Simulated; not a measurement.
# Sr3SbSe4, PBE: a self-consistent calculation at fixed positions

Program: an electronic-structure code (development build), plane waves with its own PAW datasets. The cell is a known structure type with other elements put in, at an estimated volume. It was generated, and needn't be a real material.

## Input

Lengths are in Å, energies in eV and positions fractional. Keys for the starting density, mixing and convergence are left out.

```yaml
crystal:
  lattice:
    - [0.0, 6.263327, 0.0]
    - [6.263327, 0.0, 0.0]
    - [3.131663, 3.131663, -6.240203]
  atoms:
    - { symbol: Sr, position: [0.5, 0.5, 0.0] }
    - { symbol: Sb, position: [0.0, 0.0, 0.0] }
    - { symbol: Se, position: [0.61081, 0.61081, 0.26258] }
    - { symbol: Se, position: [0.38919, 0.87339, 0.73742] }
    - { symbol: Se, position: [0.12661, 0.12661, 0.26258] }
    - { symbol: Se, position: [0.87339, 0.38919, 0.73742] }
    - { symbol: Sr, position: [0.75, 0.25, 0.5] }
    - { symbol: Sr, position: [0.25, 0.75, 0.5] }
kpoints:
  mp_grid: { grid: [3, 3, 3], shift: [0.0, 0.0, 0.5] }
magnetization:
  spin_polarized: false
scf:
  occupations: { method: cold, width: 0.0675 }
  lower_state_search: "off"
hamiltonian:
  pseudopotentials: { kind: paw }
  xc: pbe
basis:
  ecutwfc: 420
```

## Result

- Free energy: -38999.5458 eV per cell, -4874.9432 eV per atom (its zero depends on the PAW datasets)
- Energy extrapolated to zero smearing: -38999.5429 eV per cell
- Valence electrons: 109
- k-points at the start of the run: 6
- Spin: not polarised

Electrons near each atom are the smooth valence density's integral over a sphere (radii in Å: Sr 1.40, Sb 1.40, Se 1.40). The spheres may overlap, only waves up to 11 Å⁻¹ are summed, and the values aren't ionic charges.

| Atom | Electrons |
|---|---|
| Sr 1 | 8.29 |
| Sb 2 | 12.87 |
| Se 3 | 15.26 |
| Se 4 | 15.26 |
| Se 5 | 15.26 |
| Se 6 | 15.26 |
| Sr 7 | 8.34 |
| Sr 8 | 8.34 |

Long-wave Fourier components of the smooth valence density, as its integral over the cell times exp(-iG·r), in electrons:

| h k l | d, Å | Re | Im |
|---|---|---|---|
| 0 0 1 | 6.240 | 0.22 | 0.00 |
| 0 1 1 | 5.598 | 2.88 | 0.00 |
| 1 0 1 | 5.598 | 2.88 | 0.00 |
| 0 1 0 | 5.598 | 2.88 | 0.00 |
| 1 0 0 | 5.598 | 2.88 | 0.00 |
| 1 1 1 | 4.429 | 4.75 | 0.00 |
| 1 -1 0 | 4.429 | 4.75 | 0.00 |
| 1 1 2 | 3.612 | 27.0 | 48.8 |
| 1 1 0 | 3.612 | 27.0 | -48.8 |
| 1 -1 1 | 3.612 | 27.0 | -48.8 |
| 1 -1 -1 | 3.612 | 27.0 | 48.8 |
| 0 1 -1 | 3.465 | 6.20 | 0.00 |
| 1 0 2 | 3.465 | 6.20 | 0.00 |
| 0 1 2 | 3.465 | 6.20 | 0.00 |

This state isn't known to be the ground state.
